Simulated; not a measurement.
# Cr6Ir2, a composed functional: a self-consistent calculation at fixed positions

Program: an electronic-structure code (development build), plane waves with its own PAW datasets. The cell is strained, with displaced atoms. It was generated, and needn't be a real material.

## Input

Lengths are in Å, energies in eV and positions fractional. Keys for the starting density, mixing and convergence are left out.

```yaml
crystal:
  lattice:
    - [4.811914, -0.051829, -0.005428]
    - [-0.051829, 4.855827, -0.189084]
    - [-0.005428, -0.189084, 4.638388]
  atoms:
    - { symbol: Cr, position: [0.242899, 0.007828, 0.508395] }
    - { symbol: Cr, position: [0.49389, 0.755259, 0.002228] }
    - { symbol: Cr, position: [0.743633, 0.997422, 0.494785] }
    - { symbol: Cr, position: [0.494486, 0.249076, 0.005415] }
    - { symbol: Cr, position: [0.00061, 0.509006, 0.750144] }
    - { symbol: Cr, position: [0.009594, 0.503489, 0.256425] }
    - { symbol: Ir, position: [0.995199, 0.007694, 0.997976] }
    - { symbol: Ir, position: [0.50411, 0.482086, 0.492671] }
kpoints:
  mp_grid: { grid: [2, 2, 2], shift: [0, 0, 0] }
magnetization:
  spin_polarized: false
scf:
  occupations: { method: cold, width: 0.075 }
hamiltonian:
  pseudopotentials: { kind: paw }
  xc:
    exchange: pbe
    correlation: pbe
    exx: { coeff: 0.162, omega: 0.282 }
basis:
  ecutwfc: 420
```

## Result

The hybrid ran on the mesh above. Its free energy and density were then corrected to a 4×4×4 mesh, by adding the change that a PBE run showed between the two meshes.

- Free energy: -44130.0411 eV per cell, -5516.2551 eV per atom (its zero depends on the PAW datasets)
- Valence electrons: 118
- k-points at the start of the run: 8
- Spin: not polarised

Electrons near each atom are the smooth valence density's integral over a sphere (radii in Å: Cr 1.40, Ir 1.40). The spheres may overlap, only waves up to 11 Å⁻¹ are summed, and the values aren't ionic charges.

| Atom | Electrons |
|---|---|
| Cr 1 | 13.66 |
| Cr 2 | 13.59 |
| Cr 3 | 13.64 |
| Cr 4 | 13.69 |
| Cr 5 | 13.67 |
| Cr 6 | 13.69 |
| Ir 7 | 16.17 |
| Ir 8 | 16.18 |

Long-wave Fourier components of the smooth valence density, as its integral over the cell times exp(-iG·r), in electrons:

| h k l | d, Å | Re | Im |
|---|---|---|---|
| 0 1 0 | 4.843 | 0.54 | -1.65 |
| 1 0 0 | 4.811 | 0.04 | -0.86 |
| 0 0 1 | 4.628 | -0.42 | -0.77 |
| 0 1 -1 | 3.487 | 3.36 | 0.21 |
| 1 -1 0 | 3.451 | 2.15 | -0.79 |
| 1 1 0 | 3.377 | 0.91 | 2.16 |
| 1 0 -1 | 3.341 | 1.06 | -1.87 |
| 1 0 1 | 3.329 | 1.62 | 0.54 |
| 0 1 1 | 3.220 | 1.71 | 1.83 |
| 1 -1 1 | 2.841 | 0.76 | 1.70 |
| 1 1 -1 | 2.807 | -0.56 | -0.71 |
| 1 -1 -1 | 2.697 | -1.86 | 2.09 |
| 1 1 1 | 2.655 | 1.72 | -1.23 |
| 0 2 0 | 2.422 | 31.1 | -0.35 |

This state isn't known to be the ground state.
